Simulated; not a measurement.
# PSrS4Zn, r2SCAN: a self-consistent calculation at fixed positions

Program: an electronic-structure code (development build), plane waves with its own PAW datasets. The cell is a known structure type with other elements put in, at an estimated volume, with no exact symmetry. It was generated, and needn't be a real material.

## Input

Lengths are in Å, energies in eV and positions fractional. Keys for the starting density, mixing and convergence are left out.

```yaml
crystal:
  lattice:
    - [-0.00294414, 6.12302141, 0.00862247]
    - [6.12884471, -0.00294414, 0.00589127]
    - [3.05837363, 3.0533411, -4.75089757]
  atoms:
    - { symbol: P, position: [0.785644, 0.251209, 0.490682] }
    - { symbol: Sr, position: [0.523907, 0.476648, 0.999558] }
    - { symbol: S, position: [0.373323, 0.926699, 0.742207] }
    - { symbol: S, position: [0.085592, 0.202036, 0.211098] }
    - { symbol: S, position: [0.872605, 0.38789, 0.714201] }
    - { symbol: S, position: [0.658445, 0.606772, 0.267248] }
    - { symbol: Zn, position: [0.02409, 0.011959, 0.011439] }
kpoints:
  mp_grid: { grid: [4, 4, 4], shift: [0.5, 0.5, 0.5] }
magnetization:
  spin_polarized: false
scf:
  occupations: { method: fermi_dirac, width: 0.0143 }
  lower_state_search: "off"
hamiltonian:
  pseudopotentials: { kind: paw }
  xc: r2scan
basis:
  ecutwfc: 500
```

## Result

- Free energy: -11266.1976 eV per cell, -1609.4568 eV per atom (its zero depends on the PAW datasets)
- Energy extrapolated to zero smearing: -11266.1939 eV per cell
- Valence electrons: 51
- k-points at the start of the run: 32
- Spin: not polarised

Electrons near each atom are the smooth valence density's integral over a sphere (radii in Å: P 1.39, Sr 1.40, S 1.32, Zn 1.40). The spheres may overlap, only waves up to 11 Å⁻¹ are summed, and the values aren't ionic charges.

| Atom | Electrons |
|---|---|
| P 1 | 4.74 |
| Sr 2 | 8.38 |
| S 3 | 5.28 |
| S 4 | 5.66 |
| S 5 | 5.48 |
| S 6 | 5.31 |
| Zn 7 | 11.24 |

Long-wave Fourier components of the smooth valence density, as its integral over the cell times exp(-iG·r), in electrons:

| h k l | d, Å | Re | Im |
|---|---|---|---|
| 0 1 0 | 5.157 | 1.38 | -7.53 |
| 1 0 0 | 5.156 | 5.11 | 4.23 |
| 0 1 1 | 5.148 | 3.64 | 2.90 |
| 1 0 1 | 5.143 | 4.65 | -7.41 |
| 0 0 1 | 4.758 | 13.2 | -0.76 |
| 1 -1 0 | 4.334 | 12.2 | -2.40 |
| 1 1 1 | 4.330 | 13.0 | -2.00 |
| 1 1 0 | 3.208 | 13.3 | -13.9 |
| 1 -1 -1 | 3.205 | 14.0 | 9.28 |
| 1 -1 1 | 3.203 | 18.4 | -13.0 |
| 1 1 2 | 3.197 | 14.6 | 7.92 |
| 0 2 1 | 3.064 | 4.80 | 2.45 |
| 2 0 1 | 3.062 | 4.31 | -6.50 |
| 1 0 -1 | 2.820 | 3.00 | -1.20 |

This state isn't known to be the ground state.
